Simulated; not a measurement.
# SrSb2H6, a composed functional: a self-consistent calculation at fixed positions

Program: an electronic-structure code (development build), plane waves with its own PAW datasets. The cell is a known structure type with other elements put in, then strained and with its atoms displaced. It was generated, and needn't be a real material.

## Input

Lengths are in Å, energies in eV and positions fractional. Keys for the starting density, mixing and convergence are left out.

```yaml
crystal:
  lattice:
    - [2.669423, 4.556321, -0.044586]
    - [-2.619195, 4.527321, -0.09789]
    - [0.054249, -0.083717, 5.342874]
  atoms:
    - { symbol: Sr, position: [0.961317, 0.048444, 0.993959] }
    - { symbol: Sb, position: [0.36403, 0.285612, 0.502051] }
    - { symbol: Sb, position: [0.64653, 0.661376, 0.483574] }
    - { symbol: H, position: [0.363885, 0.630876, 0.317631] }
    - { symbol: H, position: [0.991148, 0.34456, 0.330937] }
    - { symbol: H, position: [0.577565, 0.009261, 0.269249] }
    - { symbol: H, position: [0.96004, 0.639889, 0.746215] }
    - { symbol: H, position: [0.626062, 0.378617, 0.690091] }
    - { symbol: H, position: [0.405616, 0.996865, 0.674928] }
kpoints:
  mp_grid: { grid: [3, 3, 2], shift: [0, 0, 0] }
magnetization:
  spin_polarized: false
scf:
  occupations: { method: gaussian, width: 0.0877 }
hamiltonian:
  pseudopotentials: { kind: paw }
  xc:
    exchange: pbe
    correlation: pbe
    exx: { coeff: 0.446, omega: 0.321 }
basis:
  ecutwfc: 420
```

## Result

The hybrid ran on the mesh above. Its free energy and density were then corrected to a 4×4×4 mesh, by adding the change that a PBE run showed between the two meshes.

- Free energy: -16621.8229 eV per cell, -1846.8692 eV per atom (its zero depends on the PAW datasets)
- Valence electrons: 46
- k-points at the start of the run: 10
- Spin: not polarised

Electrons near each atom are the smooth valence density's integral over a sphere (radii in Å: Sr 1.40, Sb 1.40, H 0.66). The spheres may overlap, only waves up to 11 Å⁻¹ are summed, and the values aren't ionic charges.

| Atom | Electrons |
|---|---|
| Sr 1 | 7.97 |
| Sb 2 | 13.40 |
| Sb 3 | 13.37 |
| H 4 | 0.67 |
| H 5 | 0.66 |
| H 6 | 0.67 |
| H 7 | 0.60 |
| H 8 | 0.67 |
| H 9 | 0.74 |

Long-wave Fourier components of the smooth valence density, as its integral over the cell times exp(-iG·r), in electrons:

| h k l | d, Å | Re | Im |
|---|---|---|---|
| 0 0 1 | 5.340 | -18.9 | -0.77 |
| 1 0 0 | 4.592 | -8.98 | 2.30 |
| 0 1 0 | 4.547 | -2.97 | -3.43 |
| 1 1 0 | 4.540 | -5.22 | -2.09 |
| 0 1 -1 | 3.520 | 12.0 | -0.48 |
| 1 1 -1 | 3.514 | 16.1 | 1.01 |
| 1 0 1 | 3.485 | 18.4 | 2.02 |
| 1 0 -1 | 3.479 | 17.6 | 0.23 |
| 1 1 1 | 3.406 | 13.0 | 1.57 |
| 0 1 1 | 3.406 | 13.2 | 0.41 |
| 0 0 2 | 2.670 | 16.9 | 1.98 |
| 1 -1 0 | 2.644 | 16.5 | -1.12 |
| 2 1 0 | 2.640 | 18.2 | 1.98 |
| 1 2 0 | 2.614 | 16.5 | 3.11 |

This state isn't known to be the ground state.
